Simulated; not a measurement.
# TeRu2, PBE0: a self-consistent calculation at fixed positions

Program: an electronic-structure code (development build), plane waves with its own PAW datasets. The cell is a known structure type with other elements put in, then strained and with its atoms displaced. It was generated, and needn't be a real material.

## Input

Lengths are in Å, energies in eV and positions fractional. Keys for the starting density, mixing and convergence are left out.

```yaml
crystal:
  lattice:
    - [-0.001651, 3.146181, 3.048552]
    - [3.015273, -0.064027, 3.110927]
    - [3.0242, 3.217484, -0.072954]
  atoms:
    - { symbol: Te, position: [0.933579, 0.047873, 0.017939] }
    - { symbol: Ru, position: [0.283984, 0.244115, 0.231221] }
    - { symbol: Ru, position: [0.720781, 0.763484, 0.717335] }
kpoints:
  mp_grid: { grid: [3, 3, 3], shift: [0, 0, 0] }
magnetization:
  spin_polarized: false
scf:
  occupations: { method: fermi_dirac, width: 0.0107 }
hamiltonian:
  pseudopotentials: { kind: paw }
  xc: pbe0
basis:
  ecutwfc: 420
```

## Result

The hybrid ran on the mesh above. Its free energy and density were then corrected to a 5×5×5 mesh, by adding the change that a PBE run showed between the two meshes.

- Free energy: -18740.9362 eV per cell, -6246.9787 eV per atom (its zero depends on the PAW datasets)
- Valence electrons: 48
- k-points at the start of the run: 14
- Spin: not polarised

Electrons near each atom are the smooth valence density's integral over a sphere (radii in Å: Te 1.40, Ru 1.40). The spheres may overlap, only waves up to 11 Å⁻¹ are summed, and the values aren't ionic charges.

| Atom | Electrons |
|---|---|
| Te 1 | 14.44 |
| Ru 2 | 15.20 |
| Ru 3 | 15.06 |

Long-wave Fourier components of the smooth valence density, as its integral over the cell times exp(-iG·r), in electrons:

| h k l | d, Å | Re | Im |
|---|---|---|---|
| 0 0 1 | 3.652 | 9.74 | -1.38 |
| 0 1 0 | 3.638 | 11.7 | -3.22 |
| 1 0 0 | 3.547 | 5.21 | 4.34 |
| 1 1 1 | 3.544 | 14.5 | 0.55 |
| 1 0 1 | 3.212 | -10.3 | 0.09 |
| 1 1 0 | 3.114 | -10.2 | 1.93 |
| 0 1 1 | 3.021 | -10.6 | -6.53 |
| 0 1 -1 | 2.285 | 20.8 | -3.93 |
| 1 1 2 | 2.203 | 19.4 | 2.96 |
| 1 -1 0 | 2.198 | 18.0 | 4.51 |
| 2 1 1 | 2.189 | 18.4 | 4.05 |
| 1 0 -1 | 2.172 | 18.5 | 1.05 |
| 1 2 1 | 2.164 | 19.4 | -0.65 |
| 1 0 2 | 1.945 | 8.53 | 2.07 |

This state isn't known to be the ground state.
